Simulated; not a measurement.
# Os2As4, PBE: a self-consistent calculation at fixed positions

Program: an electronic-structure code (development build), plane waves with its own PAW datasets. The cell is strained, with displaced atoms. It was generated, and needn't be a real material.

## Input

Lengths are in Å, energies in eV and positions fractional. Keys for the starting density, mixing and convergence are left out.

```yaml
crystal:
  lattice:
    - [5.316799, 0.000356, 0.000738]
    - [0.000407, 6.08339, 0.000683]
    - [0.000411, 0.000332, 2.960794]
  atoms:
    - { symbol: Os, position: [0.962423, 0.999656, 0.861891] }
    - { symbol: Os, position: [0.525871, 0.49124, 0.555913] }
    - { symbol: As, position: [0.141269, 0.330226, 0.034948] }
    - { symbol: As, position: [0.830587, 0.658934, 0.963816] }
    - { symbol: As, position: [0.694561, 0.10651, 0.445386] }
    - { symbol: As, position: [0.329628, 0.896617, 0.487078] }
kpoints:
  mp_grid: { grid: [4, 3, 6], shift: [0.0, 0.5, 0.5] }
magnetization:
  spin_polarized: false
scf:
  occupations: { method: fermi_dirac }
  lower_state_search: "off"
hamiltonian:
  pseudopotentials: { kind: paw }
  xc: pbe
basis:
  ecutwfc: 420
```

## Result

- Free energy: -42189.0208 eV per cell, -7031.5035 eV per atom (its zero depends on the PAW datasets)
- Energy extrapolated to zero smearing: -42188.9784 eV per cell
- Valence electrons: 92
- k-points at the start of the run: 36
- Spin: not polarised

Electrons near each atom are the smooth valence density's integral over a sphere (radii in Å: Os 1.40, As 1.40). The spheres may overlap, only waves up to 11 Å⁻¹ are summed, and the values aren't ionic charges.

| Atom | Electrons |
|---|---|
| Os 1 | 16.15 |
| Os 2 | 14.99 |
| As 3 | 14.33 |
| As 4 | 14.79 |
| As 5 | 15.44 |
| As 6 | 14.39 |

Long-wave Fourier components of the smooth valence density, as the integral over the cell of the density times exp(-iG·r), in electrons:

| h k l | d, Å | Re | Im |
|---|---|---|---|
| 0 1 0 | 6.083 | 7.37 | -1.40 |
| 1 0 0 | 5.317 | 3.60 | 7.37 |
| 1 1 0 | 4.004 | 4.89 | -1.81 |
| 1 -1 0 | 4.003 | 11.6 | 2.13 |
| 0 2 0 | 3.042 | 13.8 | 0.23 |
| 0 0 1 | 2.961 | -2.51 | 6.06 |
| 0 1 1 | 2.663 | -15.6 | 0.17 |
| 0 1 -1 | 2.662 | -5.90 | -0.31 |
| 2 0 0 | 2.658 | -4.26 | 1.75 |
| 1 2 0 | 2.640 | 22.5 | 2.33 |
| 1 -2 0 | 2.640 | -35.9 | 4.62 |
| 1 0 1 | 2.587 | 26.1 | 5.08 |
| 1 0 -1 | 2.586 | 32.1 | -3.58 |
| 2 1 0 | 2.436 | -27.3 | 5.75 |

This state isn't known to be the ground state.
